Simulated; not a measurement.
# F6YCs2Na, a composed functional: a self-consistent calculation at fixed positions

Program: an electronic-structure code (development build), plane waves with its own PAW datasets. The cell is strained, with displaced atoms. It was generated, and needn't be a real material.

## Input

Lengths are in Å, energies in eV and positions fractional. Keys for the starting density, mixing and convergence are left out.

```yaml
crystal:
  lattice:
    - [-0.164356, 4.47681, 4.399869]
    - [4.429055, -0.061598, 4.29711]
    - [4.509656, 4.454653, -0.142199]
  atoms:
    - { symbol: F, position: [0.735697, 0.25696, 0.252825] }
    - { symbol: F, position: [0.238751, 0.757074, 0.252969] }
    - { symbol: F, position: [0.247112, 0.745914, 0.757338] }
    - { symbol: F, position: [0.754682, 0.251255, 0.750473] }
    - { symbol: F, position: [0.254573, 0.245164, 0.752336] }
    - { symbol: F, position: [0.738206, 0.75091, 0.259094] }
    - { symbol: "Y", position: [0.000566, 0.003304, 0.994888] }
    - { symbol: Cs, position: [0.260251, 0.24407, 0.241213] }
    - { symbol: Cs, position: [0.745733, 0.750406, 0.755181] }
    - { symbol: Na, position: [0.500328, 0.504735, 0.492498] }
kpoints:
  mp_grid: { grid: [4, 4, 4], shift: [0.0, 0.5, 0.0] }
magnetization:
  spin_polarized: false
scf:
  occupations: { method: gaussian, width: 0.0222 }
  lower_state_search: "off"
hamiltonian:
  pseudopotentials: { kind: paw }
  xc:
    exchange: { pbe: { weight: 1.0, kappa: 0.976, mu: 0.1483 } }
    correlation: lyp
basis:
  ecutwfc: 420
```

## Result

- Free energy: -21312.2965 eV per cell, -2131.2296 eV per atom (its zero depends on the PAW datasets)
- Energy extrapolated to zero smearing: -21312.2965 eV per cell
- Valence electrons: 80
- k-points at the start of the run: 32
- Spin: not polarised

Electrons near each atom are the smooth valence density's integral over a sphere (radii in Å: F 0.96, Y 1.40, Cs 1.40, Na 1.40). The spheres may overlap, only waves up to 11 Å⁻¹ are summed, and the values aren't ionic charges.

| Atom | Electrons |
|---|---|
| F 1 | 6.69 |
| F 2 | 6.70 |
| F 3 | 6.69 |
| F 4 | 6.70 |
| F 5 | 6.70 |
| F 6 | 6.70 |
| Y 7 | 8.90 |
| Cs 8 | 6.70 |
| Cs 9 | 6.70 |
| Na 10 | 8.56 |

Long-wave Fourier components of the smooth valence density, as its integral over the cell times exp(-iG·r), in electrons:

| h k l | d, Å | Re | Im |
|---|---|---|---|
| 1 0 0 | 5.292 | -0.92 | -0.01 |
| 0 0 1 | 5.259 | 0.45 | -0.14 |
| 0 1 0 | 5.133 | 0.32 | 0.08 |
| 1 1 1 | 5.040 | 0.16 | -0.06 |
| 0 1 1 | 4.546 | 17.2 | -0.34 |
| 1 0 1 | 4.496 | 17.2 | 0.62 |
| 1 1 0 | 4.415 | 17.2 | -0.35 |
| 1 0 -1 | 3.257 | 8.03 | -2.07 |
| 1 -1 0 | 3.227 | 7.93 | -1.11 |
| 1 1 2 | 3.167 | 7.61 | 0.90 |
| 0 1 -1 | 3.165 | 7.59 | -0.90 |
| 2 1 1 | 3.135 | 7.50 | 0.52 |
| 1 2 1 | 3.084 | 7.24 | -0.65 |
| 1 -1 -1 | 2.786 | -0.63 | 0.08 |

This state isn't known to be the ground state.
